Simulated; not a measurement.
# CNiO6Sr2, a composed functional: a self-consistent calculation at fixed positions

Program: an electronic-structure code (development build), plane waves with its own PAW datasets. The cell is a known structure type with other elements put in, at an estimated volume. It was generated, and needn't be a real material.

## Input

Lengths are in Å, energies in eV and positions fractional. Keys for the starting density, mixing and convergence are left out.

```yaml
crystal:
  lattice:
    - [0.0, 5.48043, 0.0]
    - [5.48043, 0.0, 0.0]
    - [2.740215, 2.740215, -3.912708]
  atoms:
    - { symbol: C, position: [0.5, 0.5, 0.0] }
    - { symbol: Ni, position: [0.0, 0.0, 0.0] }
    - { symbol: O, position: [0.2277, 0.2861, 0.0] }
    - { symbol: O, position: [0.2861, 0.7723, 0.0] }
    - { symbol: O, position: [0.7723, 0.7139, 0.0] }
    - { symbol: O, position: [0.7139, 0.2277, 0.0] }
    - { symbol: O, position: [0.2571, 0.2571, 0.4858] }
    - { symbol: O, position: [0.7429, 0.7429, 0.5142] }
    - { symbol: Sr, position: [0.75, 0.25, 0.5] }
    - { symbol: Sr, position: [0.25, 0.75, 0.5] }
kpoints:
  mp_grid: { grid: [2, 2, 3], shift: [0, 0, 0] }
magnetization:
  spin_polarized: false
scf:
  occupations: { method: gaussian, width: 0.0349 }
hamiltonian:
  pseudopotentials: { kind: paw }
  xc: { preset: r2scan0, exx: 0.261 }
basis:
  ecutwfc: 500
```

## Result

The hybrid ran on the mesh above. Its free energy and density were then corrected to a 4×4×5 mesh, by adding the change that an r2SCAN run showed between the two meshes.

- Free energy: -16604.1302 eV per cell, -1660.4130 eV per atom (its zero depends on the PAW datasets)
- Valence electrons: 78
- k-points at the start of the run: 8
- Spin: not polarised

Electrons near each atom are the smooth valence density's integral over a sphere (radii in Å: C 1.06, Ni 1.38, O 0.95, Sr 1.40). The spheres may overlap, only waves up to 11 Å⁻¹ are summed, and the values aren't ionic charges.

| Atom | Electrons |
|---|---|
| C 1 | 2.96 |
| Ni 2 | 17.84 |
| O 3 | 5.56 |
| O 4 | 5.57 |
| O 5 | 5.56 |
| O 6 | 5.57 |
| O 7 | 5.57 |
| O 8 | 5.57 |
| Sr 9 | 8.02 |
| Sr 10 | 8.02 |

Long-wave Fourier components of the smooth valence density, as its integral over the cell times exp(-iG·r), in electrons:

| h k l | d, Å | Re | Im |
|---|---|---|---|
| 0 1 0 | 4.489 | 11.3 | 0.00 |
| 0 1 1 | 4.489 | 11.3 | 0.00 |
| 1 0 0 | 4.489 | 11.3 | 0.00 |
| 1 0 1 | 4.489 | 11.3 | 0.00 |
| 0 0 1 | 3.913 | 15.3 | 0.00 |
| 1 1 1 | 3.875 | 14.6 | 0.00 |
| 1 -1 0 | 3.875 | 14.6 | 0.00 |
| 1 1 0 | 2.753 | 13.7 | 0.00 |
| 1 1 2 | 2.753 | 13.7 | 0.00 |
| 1 -1 1 | 2.753 | 13.7 | 0.00 |
| 1 -1 -1 | 2.753 | 13.7 | 0.00 |
| 0 2 1 | 2.740 | 15.4 | 0.00 |
| 2 0 1 | 2.740 | 15.4 | 0.00 |
| 0 1 2 | 2.355 | 10.8 | 0.00 |

This state isn't known to be the ground state.
